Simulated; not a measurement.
# Co2YI2, r2SCAN: a self-consistent calculation at fixed positions

Program: an electronic-structure code (development build), plane waves with its own PAW datasets. The cell is a known structure type with other elements put in, then strained and with its atoms displaced. It was generated, and needn't be a real material.

## Input

Lengths are in Å, energies in eV and positions fractional. Keys for the starting density, mixing and convergence are left out.

```yaml
crystal:
  lattice:
    - [-0.050384, 4.460738, 0.046587]
    - [4.707384, -0.050384, 0.100008]
    - [2.19376, 2.142411, -6.228457]
  atoms:
    - { symbol: Co, position: [0.757461, 0.225406, 0.492523] }
    - { symbol: Co, position: [0.275634, 0.739029, 0.485965] }
    - { symbol: "Y", position: [0.023423, 0.035698, 0.97359] }
    - { symbol: I, position: [0.360056, 0.369423, 0.230701] }
    - { symbol: I, position: [0.650026, 0.627951, 0.760613] }
kpoints:
  mp_grid: { grid: [4, 4, 3], shift: [0.0, 0.0, 0.0] }
magnetization:
  spin_polarized: false
scf:
  occupations: { method: fermi_dirac }
  lower_state_search: "off"
hamiltonian:
  pseudopotentials: { kind: paw }
  xc: r2scan
basis:
  ecutwfc: 500
```

## Result

- Free energy: -29174.0773 eV per cell, -5834.8155 eV per atom (its zero depends on the PAW datasets)
- Energy extrapolated to zero smearing: -29173.9265 eV per cell
- Valence electrons: 79
- k-points at the start of the run: 26
- Spin: not polarised

Electrons near each atom are the smooth valence density's integral over a sphere (radii in Å: Co 1.39, Y 1.40, I 1.40). The spheres may overlap, only waves up to 11 Å⁻¹ are summed, and the values aren't ionic charges.

| Atom | Electrons |
|---|---|
| Co 1 | 16.20 |
| Co 2 | 16.18 |
| Y 3 | 8.65 |
| I 4 | 15.09 |
| I 5 | 15.09 |

Long-wave Fourier components of the smooth valence density, as its integral over the cell times exp(-iG·r), in electrons:

| h k l | d, Å | Re | Im |
|---|---|---|---|
| 0 0 1 | 6.296 | -20.1 | -0.60 |
| 0 1 0 | 4.469 | -9.55 | -1.67 |
| 0 1 1 | 4.345 | -13.8 | -1.27 |
| 1 0 0 | 4.232 | -10.3 | -0.37 |
| 1 0 1 | 4.176 | -13.3 | 0.19 |
| 1 -1 0 | 3.273 | 1.37 | 5.27 |
| 0 1 -1 | 3.201 | 17.3 | -2.45 |
| 1 1 1 | 3.200 | 0.04 | -3.03 |
| 0 0 2 | 3.148 | 10.1 | 4.13 |
| 1 0 -1 | 3.089 | 21.9 | -2.87 |
| 0 1 2 | 3.067 | 16.2 | 1.28 |
| 1 0 2 | 3.025 | 13.7 | 1.14 |
| 1 -1 1 | 2.921 | 33.3 | -2.53 |
| 1 1 0 | 2.905 | 26.4 | -1.55 |

This state isn't known to be the ground state.
